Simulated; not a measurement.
# RuTi2Cl6, r2SCAN: a self-consistent calculation at fixed positions

Program: an electronic-structure code (development build), plane waves with its own PAW datasets. The cell is a known structure type with other elements put in, at an estimated volume. It was generated, and needn't be a real material.

## Input

Lengths are in Å, energies in eV and positions fractional. Keys for the starting density, mixing and convergence are left out.

```yaml
crystal:
  lattice:
    - [6.483292, 0.0, 0.0]
    - [-3.241646, 5.614701, 0.0]
    - [-3.241646, 1.871567, 5.500634]
  atoms:
    - { symbol: Ru, position: [0.5, 0.5, 0.5001] }
    - { symbol: Ti, position: [0.7657, 0.2343, 0.297] }
    - { symbol: Ti, position: [0.2343, 0.7657, 0.703] }
    - { symbol: Cl, position: [0.37217, 0.26833, 0.25641] }
    - { symbol: Cl, position: [0.73167, 0.84743, 0.25641] }
    - { symbol: Cl, position: [0.15257, 0.62783, 0.25641] }
    - { symbol: Cl, position: [0.62783, 0.73167, 0.74359] }
    - { symbol: Cl, position: [0.26833, 0.15257, 0.74359] }
    - { symbol: Cl, position: [0.84743, 0.37217, 0.74359] }
kpoints:
  mp_grid: { grid: [4, 4, 3], shift: [0.0, 0.0, 0.5] }
magnetization:
  spin_polarized: false
scf:
  occupations: { method: fermi_dirac }
  lower_state_search: "off"
hamiltonian:
  pseudopotentials: { kind: paw }
  xc: r2scan
basis:
  ecutwfc: 500
```

## Result

- Free energy: -17407.9635 eV per cell, -1934.2182 eV per atom (its zero depends on the PAW datasets)
- Energy extrapolated to zero smearing: -17407.7284 eV per cell
- Valence electrons: 82
- k-points at the start of the run: 26
- Spin: not polarised

Electrons near each atom are the smooth valence density's integral over a sphere (radii in Å: Ru 1.40, Ti 1.40, Cl 1.28). The spheres may overlap, only waves up to 11 Å⁻¹ are summed, and the values aren't ionic charges.

| Atom | Electrons |
|---|---|
| Ru 1 | 15.51 |
| Ti 2 | 10.46 |
| Ti 3 | 10.46 |
| Cl 4 | 6.31 |
| Cl 5 | 6.31 |
| Cl 6 | 6.31 |
| Cl 7 | 6.31 |
| Cl 8 | 6.31 |
| Cl 9 | 6.31 |

Long-wave Fourier components of the smooth valence density, as its integral over the cell times exp(-iG·r), in electrons:

| h k l | d, Å | Re | Im |
|---|---|---|---|
| 0 0 1 | 5.501 | -20.6 | 0.01 |
| 0 1 0 | 5.315 | -14.1 | 0.00 |
| 1 0 0 | 5.315 | -14.1 | 0.00 |
| 1 -1 -1 | 5.315 | -14.1 | -0.01 |
| 0 1 1 | 4.642 | 0.40 | -0.01 |
| 1 0 -1 | 4.642 | 0.40 | 0.01 |
| 1 -1 0 | 4.642 | 0.41 | 0.00 |
| 0 1 -1 | 3.325 | 20.7 | 0.01 |
| 1 0 1 | 3.325 | 20.7 | -0.01 |
| 1 -1 -2 | 3.325 | 20.7 | 0.01 |
| 1 1 0 | 3.242 | 15.3 | 0.00 |
| 1 -2 -1 | 3.242 | 15.3 | 0.01 |
| 2 -1 -1 | 3.242 | 15.3 | 0.01 |
| 0 1 2 | 2.845 | -1.37 | 0.01 |

This state isn't known to be the ground state.
